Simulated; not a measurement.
# As2Li2Na2SnBaO3, r2SCAN: a self-consistent calculation at fixed positions

Program: an electronic-structure code (development build), plane waves with its own PAW datasets. The cell is a stack of two films. It was generated, and needn't be a real material.

## Input

Lengths are in Å, energies in eV and positions fractional. Keys for the starting density, mixing and convergence are left out.

```yaml
crystal:
  lattice:
    - [4.061073, 0.006551, 0.053596]
    - [-0.006551, -4.056864, -0.010783]
    - [0.154795, 0.031144, 11.628186]
  atoms:
    - { symbol: As, position: [0.341867, 0.937218, 0.517904] }
    - { symbol: As, position: [0.84063, 0.444583, 0.190728] }
    - { symbol: Li, position: [0.341914, 0.942962, 0.262657] }
    - { symbol: Li, position: [0.840316, 0.44635, 0.439957] }
    - { symbol: Na, position: [0.839564, 0.943214, 0.067318] }
    - { symbol: Na, position: [0.32653, 0.444392, 0.066921] }
    - { symbol: Sn, position: [0.473942, 0.209684, 0.879085] }
    - { symbol: Ba, position: [0.975305, 0.7187, 0.704657] }
    - { symbol: O, position: [0.483016, 0.209141, 0.70806] }
    - { symbol: O, position: [0.47304, 0.710844, 0.880378] }
    - { symbol: O, position: [0.981841, 0.210106, 0.87872] }
kpoints:
  mp_grid: { grid: [5, 5, 2], shift: [0.0, 0.5, 0.0] }
magnetization:
  spin_polarized: false
scf:
  occupations: { method: fermi_dirac }
  lower_state_search: "off"
hamiltonian:
  pseudopotentials: { kind: paw }
  xc: r2scan
basis:
  ecutwfc: 500
```

## Result

- Free energy: -26826.2555 eV per cell, -2438.7505 eV per atom (its zero depends on the PAW datasets)
- Energy extrapolated to zero smearing: -26826.1729 eV per cell
- Valence electrons: 96
- k-points at the start of the run: 26
- Spin: not polarised

Electrons near each atom are the smooth valence density's integral over a sphere (radii in Å: As 1.40, Li 1.40, Na 1.40, Sn 1.40, Ba 1.40, O 0.95). The spheres may overlap, only waves up to 11 Å⁻¹ are summed, and the values aren't ionic charges.

| Atom | Electrons |
|---|---|
| As 1 | 13.85 |
| As 2 | 14.18 |
| Li 3 | 2.45 |
| Li 4 | 2.41 |
| Na 5 | 8.65 |
| Na 6 | 8.78 |
| Sn 7 | 12.89 |
| Ba 8 | 7.46 |
| O 9 | 5.67 |
| O 10 | 5.75 |
| O 11 | 5.76 |

Long-wave Fourier components of the smooth valence density, as its integral over the cell times exp(-iG·r), in electrons:

| h k l | d, Å | Re | Im |
|---|---|---|---|
| 0 0 1 | 11.625 | 18.0 | 8.84 |
| 0 0 2 | 5.812 | 3.40 | -5.85 |
| 1 0 0 | 4.060 | -9.11 | -1.61 |
| 0 1 0 | 4.057 | 2.35 | -8.90 |
| 0 0 3 | 3.875 | -23.0 | 3.54 |
| 1 0 1 | 3.865 | 11.5 | -2.59 |
| 0 1 -1 | 3.837 | -14.1 | -24.3 |
| 0 1 1 | 3.824 | -8.66 | 0.20 |
| 1 0 -1 | 3.802 | -8.90 | 22.8 |
| 1 0 2 | 3.371 | -2.84 | -24.1 |
| 0 1 -2 | 3.335 | 6.61 | 0.06 |
| 0 1 2 | 3.318 | 20.7 | 11.8 |
| 1 0 -2 | 3.288 | -12.5 | -2.24 |
| 0 0 4 | 2.906 | -3.07 | 2.59 |

This state isn't known to be the ground state.
